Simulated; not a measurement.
# K4Pb2Bi2, LDA with spin-orbit coupling: a self-consistent calculation at fixed positions

Program: an electronic-structure code (development build), plane waves with its own PAW datasets. The cell is a known structure type with other elements put in, at an estimated volume. It was generated, and needn't be a real material.

## Input

Lengths are in Å, energies in eV and positions fractional. Keys for the starting density, mixing and convergence are left out.

```yaml
crystal:
  lattice:
    - [-6.69006, 0.0, 0.0]
    - [0.0, -4.455551, 5.674327]
    - [0.0, 4.455551, 5.674327]
  atoms:
    - { symbol: K, position: [0.75, 0.3213, 0.0147] }
    - { symbol: K, position: [0.25, 0.0147, 0.3213] }
    - { symbol: K, position: [0.75, 0.9547, 0.6869] }
    - { symbol: K, position: [0.25, 0.6869, 0.9547] }
    - { symbol: Pb, position: [0.75, 0.7719, 0.2281] }
    - { symbol: Pb, position: [0.25, 0.2281, 0.7719] }
    - { symbol: Bi, position: [0.0, 0.4907, 0.4907] }
    - { symbol: Bi, position: [0.5, 0.4907, 0.4907] }
kpoints:
  mp_grid: { grid: [3, 3, 3], shift: [0.5, 0.5, 0.5] }
magnetization:
  noncollinear: true
  spin_orbit: true
scf:
  occupations: { method: fermi_dirac, width: 0.1001 }
hamiltonian:
  pseudopotentials: { kind: paw_fr }
  xc: lda
basis:
  ecutwfc: 420
```

## Result

- Free energy: -53516.4061 eV per cell, -6689.5508 eV per atom (its zero depends on the PAW datasets)
- Energy extrapolated to zero smearing: -53516.2949 eV per cell
- Valence electrons: 94
- k-points at the start of the run: 8
- Spin: spinor wavefunctions, with every site's spin moment under 0.01 μB

Electrons near each atom are the smooth valence density's integral over a sphere (radii in Å: K 1.40, Pb 1.40, Bi 1.40). The spheres may overlap, only waves up to 11 Å⁻¹ are summed, and the values aren't ionic charges.

| Atom | Electrons |
|---|---|
| K 1 | 7.80 |
| K 2 | 7.80 |
| K 3 | 7.81 |
| K 4 | 7.81 |
| Pb 5 | 12.12 |
| Pb 6 | 12.12 |
| Bi 7 | 12.93 |
| Bi 8 | 12.93 |

Long-wave Fourier components of the smooth valence density, as its integral over the cell times exp(-iG·r), in electrons:

| h k l | d, Å | Re | Im |
|---|---|---|---|
| 0 0 1 | 7.009 | -14.1 | 0.07 |
| 0 1 0 | 7.009 | -14.1 | 0.07 |
| 0 1 1 | 5.674 | 31.0 | 1.69 |
| 1 0 1 | 4.839 | 11.4 | 0.56 |
| 1 0 -1 | 4.839 | -11.4 | 0.56 |
| 1 1 0 | 4.839 | -11.4 | -0.56 |
| 1 -1 0 | 4.839 | 11.4 | -0.56 |
| 0 1 -1 | 4.456 | -3.91 | 0.00 |
| 1 1 -1 | 3.708 | 17.7 | 0.00 |
| 1 -1 1 | 3.708 | -17.7 | 0.00 |
| 0 0 2 | 3.504 | 4.40 | 4.56 |
| 0 2 0 | 3.504 | 4.40 | 4.56 |
| 0 1 2 | 3.482 | -29.2 | -4.75 |
| 0 2 1 | 3.482 | -29.2 | -4.75 |

This state isn't known to be the ground state.
